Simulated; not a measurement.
# Rh2Pb4, a composed functional: a self-consistent calculation at fixed positions

Program: an electronic-structure code (development build), plane waves with its own PAW datasets. The cell is strained, with displaced atoms. It was generated, and needn't be a real material.

## Input

Lengths are in Å, energies in eV and positions fractional. Keys for the starting density, mixing and convergence are left out.

```yaml
crystal:
  lattice:
    - [-3.207304, 3.260519, 2.870614]
    - [3.179067, -3.222757, 2.795072]
    - [3.216276, 3.231729, -2.827392]
  atoms:
    - { symbol: Rh, position: [0.248298, 0.248383, 0.998177] }
    - { symbol: Rh, position: [0.755758, 0.746562, 0.997093] }
    - { symbol: Pb, position: [0.662544, 0.170781, 0.838916] }
    - { symbol: Pb, position: [0.152082, 0.322222, 0.498416] }
    - { symbol: Pb, position: [0.341768, 0.836459, 0.169885] }
    - { symbol: Pb, position: [0.831486, 0.664592, 0.49351] }
kpoints:
  mp_grid: { grid: [4, 4, 4], shift: [0.5, 0.5, 0.5] }
magnetization:
  spin_polarized: false
scf:
  occupations: { method: cold, width: 0.0103 }
  lower_state_search: "off"
hamiltonian:
  pseudopotentials: { kind: paw }
  xc: { exchange: { b88: 0.26, rpbe: 0.74 }, correlation: pbe }
basis:
  ecutwfc: 420
```

## Result

- Free energy: -60541.0285 eV per cell, -10090.1714 eV per atom (its zero depends on the PAW datasets)
- Energy extrapolated to zero smearing: -60541.0285 eV per cell
- Valence electrons: 90
- k-points at the start of the run: 32
- Spin: not polarised

Electrons near each atom are the smooth valence density's integral over a sphere (radii in Å: Rh 1.40, Pb 1.40). The spheres may overlap, only waves up to 11 Å⁻¹ are summed, and the values aren't ionic charges.

| Atom | Electrons |
|---|---|
| Rh 1 | 16.48 |
| Rh 2 | 16.48 |
| Pb 3 | 12.21 |
| Pb 4 | 12.20 |
| Pb 5 | 12.20 |
| Pb 6 | 12.21 |

Long-wave Fourier components of the smooth valence density, as its integral over the cell times exp(-iG·r), in electrons:

| h k l | d, Å | Re | Im |
|---|---|---|---|
| 0 0 1 | 4.562 | 17.4 | -0.40 |
| 1 -1 0 | 4.549 | 17.1 | -0.88 |
| 1 0 0 | 4.297 | 0.63 | 0.69 |
| 1 0 -1 | 4.262 | -1.03 | -0.18 |
| 0 1 -1 | 4.240 | -0.75 | 0.10 |
| 0 1 0 | 4.220 | 0.28 | -0.61 |
| 1 -1 1 | 3.246 | 7.23 | -0.47 |
| 1 -1 -1 | 3.197 | 6.43 | -1.19 |
| 1 1 -1 | 2.833 | 7.52 | 1.07 |
| 2 -1 0 | 2.592 | 20.8 | 0.70 |
| 1 0 1 | 2.588 | -18.8 | 0.02 |
| 2 -1 -1 | 2.572 | -16.7 | -0.63 |
| 0 1 -2 | 2.572 | -18.1 | -0.36 |
| 1 0 -2 | 2.565 | 20.0 | 0.50 |

This state isn't known to be the ground state.
